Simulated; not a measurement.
# V2C2O6, r2SCAN: a self-consistent calculation at fixed positions

Program: an electronic-structure code (development build), plane waves with its own PAW datasets. The cell is a known structure type with other elements put in, at an estimated volume. It was generated, and needn't be a real material.

## Input

Lengths are in Å, energies in eV and positions fractional. Keys for the starting density, mixing and convergence are left out.

```yaml
crystal:
  lattice:
    - [4.80350051, 0.0, 0.0]
    - [-2.40175076, 4.1599603, 0.0]
    - [-2.40175076, 1.3866531, 5.24673786]
  atoms:
    - { symbol: V, position: [0.0, 0.0, 0.0] }
    - { symbol: V, position: [0.5, 0.5, 0.5] }
    - { symbol: C, position: [0.25, 0.75, 0.75] }
    - { symbol: C, position: [0.75, 0.25, 0.25] }
    - { symbol: O, position: [0.51975, 0.75, 0.75] }
    - { symbol: O, position: [0.25, 0.01975, 0.75] }
    - { symbol: O, position: [0.98025, 0.48025, 0.75] }
    - { symbol: O, position: [0.48025, 0.25, 0.25] }
    - { symbol: O, position: [0.75, 0.98025, 0.25] }
    - { symbol: O, position: [0.01975, 0.51975, 0.25] }
kpoints:
  mp_grid: { grid: [5, 5, 4], shift: [0.5, 0.5, 0.5] }
magnetization:
  spin_polarized: false
scf:
  occupations: { method: fermi_dirac, width: 0.028 }
  lower_state_search: "off"
hamiltonian:
  pseudopotentials: { kind: paw }
  xc: r2scan
basis:
  ecutwfc: 500
```

## Result

- Free energy: -9746.3842 eV per cell, -974.6384 eV per atom (its zero depends on the PAW datasets)
- Energy extrapolated to zero smearing: -9746.3499 eV per cell
- Valence electrons: 70
- k-points at the start of the run: 30
- Spin: not polarised

Electrons near each atom are the smooth valence density's integral over a sphere (radii in Å: V 1.40, C 1.06, O 0.95). The spheres may overlap, only waves up to 11 Å⁻¹ are summed, and the values aren't ionic charges.

| Atom | Electrons |
|---|---|
| V 1 | 11.91 |
| V 2 | 11.91 |
| C 3 | 5.83 |
| C 4 | 5.83 |
| O 5 | 5.97 |
| O 6 | 5.97 |
| O 7 | 5.97 |
| O 8 | 5.97 |
| O 9 | 5.97 |
| O 10 | 5.97 |

Long-wave Fourier components of the smooth valence density, as its integral over the cell times exp(-iG·r), in electrons:

| h k l | d, Å | Re | Im |
|---|---|---|---|
| 0 1 1 | 3.678 | 6.50 | 0.00 |
| 1 0 -1 | 3.678 | 6.50 | 0.00 |
| 1 -1 0 | 3.678 | 6.50 | 0.00 |
| 0 1 -1 | 2.859 | 26.3 | 0.00 |
| 1 0 1 | 2.859 | 26.3 | 0.00 |
| 1 -1 -2 | 2.859 | 26.3 | 0.00 |
| 0 0 2 | 2.623 | -12.6 | 0.00 |
| 1 -2 -1 | 2.402 | 7.68 | 0.00 |
| 1 1 0 | 2.402 | 7.68 | 0.00 |
| 2 -1 -1 | 2.402 | 7.68 | 0.00 |
| 1 -2 0 | 2.184 | 15.1 | 0.00 |
| 1 -2 -2 | 2.184 | -15.1 | 0.00 |
| 1 1 1 | 2.184 | 15.1 | 0.00 |
| 1 1 -1 | 2.184 | -15.1 | 0.00 |

This state isn't known to be the ground state.
